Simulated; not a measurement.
# TlBiSe2, PBE: a self-consistent calculation at fixed positions

Program: an electronic-structure code (development build), plane waves with its own PAW datasets. The cell is a known structure type with other elements put in, at an estimated volume. It was generated, and needn't be a real material.

## Input

Lengths are in Å, energies in eV and positions fractional. Keys for the starting density, mixing and convergence are left out.

```yaml
crystal:
  lattice:
    - [2.11963, 3.671302, 0.0]
    - [-2.11963, 3.671302, 0.0]
    - [0.0, -2.447535, 7.530773]
  atoms:
    - { symbol: Tl, position: [0.5, 0.5, 0.5] }
    - { symbol: Bi, position: [0.0, 0.0, 0.0] }
    - { symbol: Se, position: [0.2624, 0.2624, 0.7872] }
    - { symbol: Se, position: [0.7376, 0.7376, 0.2128] }
kpoints:
  mp_grid: { grid: [5, 5, 3], shift: [0.5, 0.5, 0.5] }
magnetization:
  spin_polarized: false
scf:
  occupations: { method: fermi_dirac }
  lower_state_search: "off"
hamiltonian:
  pseudopotentials: { kind: paw }
  xc: pbe
basis:
  ecutwfc: 420
```

## Result

- Free energy: -34780.6016 eV per cell, -8695.1504 eV per atom (its zero depends on the PAW datasets)
- Energy extrapolated to zero smearing: -34780.6012 eV per cell
- Valence electrons: 60
- k-points at the start of the run: 24
- Spin: not polarised

Electrons near each atom are the smooth valence density's integral over a sphere (radii in Å: Tl 1.40, Bi 1.40, Se 1.40). The spheres may overlap, only waves up to 11 Å⁻¹ are summed, and the values aren't ionic charges.

| Atom | Electrons |
|---|---|
| Tl 1 | 11.16 |
| Bi 2 | 12.63 |
| Se 3 | 14.97 |
| Se 4 | 14.97 |

Long-wave Fourier components of the smooth valence density, as its integral over the cell times exp(-iG·r), in electrons:

| h k l | d, Å | Re | Im |
|---|---|---|---|
| 0 0 1 | 7.531 | 8.62 | 0.00 |
| 0 0 2 | 3.765 | -4.06 | 0.00 |
| 1 1 -1 | 3.624 | -0.81 | 0.00 |
| 0 1 0 | 3.624 | -0.81 | 0.00 |
| 1 0 0 | 3.624 | -0.81 | 0.00 |
| 1 1 0 | 3.491 | -6.54 | 0.00 |
| 0 1 -1 | 3.491 | -6.53 | 0.00 |
| 1 0 -1 | 3.491 | -6.53 | 0.00 |
| 0 1 1 | 3.078 | 36.3 | 0.00 |
| 1 0 1 | 3.078 | 36.3 | 0.00 |
| 1 1 -2 | 3.078 | 36.3 | 0.00 |
| 0 1 -2 | 2.849 | -7.11 | 0.00 |
| 1 0 -2 | 2.849 | -7.11 | 0.00 |
| 1 1 1 | 2.849 | -7.11 | 0.00 |

This state isn't known to be the ground state.
